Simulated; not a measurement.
# K2RuO2, a composed functional: a self-consistent calculation at fixed positions

Program: an electronic-structure code (development build), plane waves with its own PAW datasets. The cell is a known structure type with other elements put in, at an estimated volume. It was generated, and needn't be a real material.

## Input

Lengths are in Å, energies in eV and positions fractional. Keys for the starting density, mixing and convergence are left out.

```yaml
crystal:
  lattice:
    - [0.0, 3.974885, 0.0]
    - [3.974885, 0.0, 0.0]
    - [1.987443, 1.987443, -6.455065]
  atoms:
    - { symbol: K, position: [0.6574, 0.6574, 0.6852] }
    - { symbol: K, position: [0.3426, 0.3426, 0.3148] }
    - { symbol: Ru, position: [0.0, 0.0, 0.0] }
    - { symbol: O, position: [0.8686, 0.8686, 0.2628] }
    - { symbol: O, position: [0.1314, 0.1314, 0.7372] }
kpoints:
  mp_grid: { grid: [5, 5, 3], shift: [0.5, 0.5, 0.0] }
magnetization:
  spin_polarized: false
scf:
  occupations: { method: fermi_dirac }
  lower_state_search: "off"
hamiltonian:
  pseudopotentials: { kind: paw }
  xc: { exchange: rpw86, correlation: none }
basis:
  ecutwfc: 420
```

## Result

- Free energy: -10059.8006 eV per cell, -2011.9601 eV per atom (its zero depends on the PAW datasets)
- Energy extrapolated to zero smearing: -10059.7518 eV per cell
- Valence electrons: 46
- k-points at the start of the run: 24
- Spin: not polarised

Electrons near each atom are the smooth valence density's integral over a sphere (radii in Å: K 1.40, Ru 1.40, O 0.95). The spheres may overlap, only waves up to 11 Å⁻¹ are summed, and the values aren't ionic charges.

| Atom | Electrons |
|---|---|
| K 1 | 7.87 |
| K 2 | 7.87 |
| Ru 3 | 16.26 |
| O 4 | 5.77 |
| O 5 | 5.77 |

Long-wave Fourier components of the smooth valence density, as its integral over the cell times exp(-iG·r), in electrons:

| h k l | d, Å | Re | Im |
|---|---|---|---|
| 0 0 1 | 6.455 | 7.34 | 0.00 |
| 0 1 0 | 3.799 | 11.5 | 0.00 |
| 0 1 1 | 3.799 | 11.5 | 0.00 |
| 1 0 0 | 3.799 | 11.5 | 0.00 |
| 1 0 1 | 3.799 | 11.5 | 0.00 |
| 0 0 2 | 3.228 | -6.15 | 0.00 |
| 0 1 2 | 2.920 | 12.0 | 0.00 |
| 0 1 -1 | 2.920 | 12.0 | 0.00 |
| 1 0 2 | 2.920 | 12.0 | 0.00 |
| 1 0 -1 | 2.920 | 12.0 | 0.00 |
| 1 1 1 | 2.811 | 26.9 | 0.00 |
| 1 -1 0 | 2.811 | 26.9 | 0.00 |
| 1 1 2 | 2.577 | 3.82 | 0.00 |
| 1 1 0 | 2.577 | 3.82 | 0.00 |

This state isn't known to be the ground state.
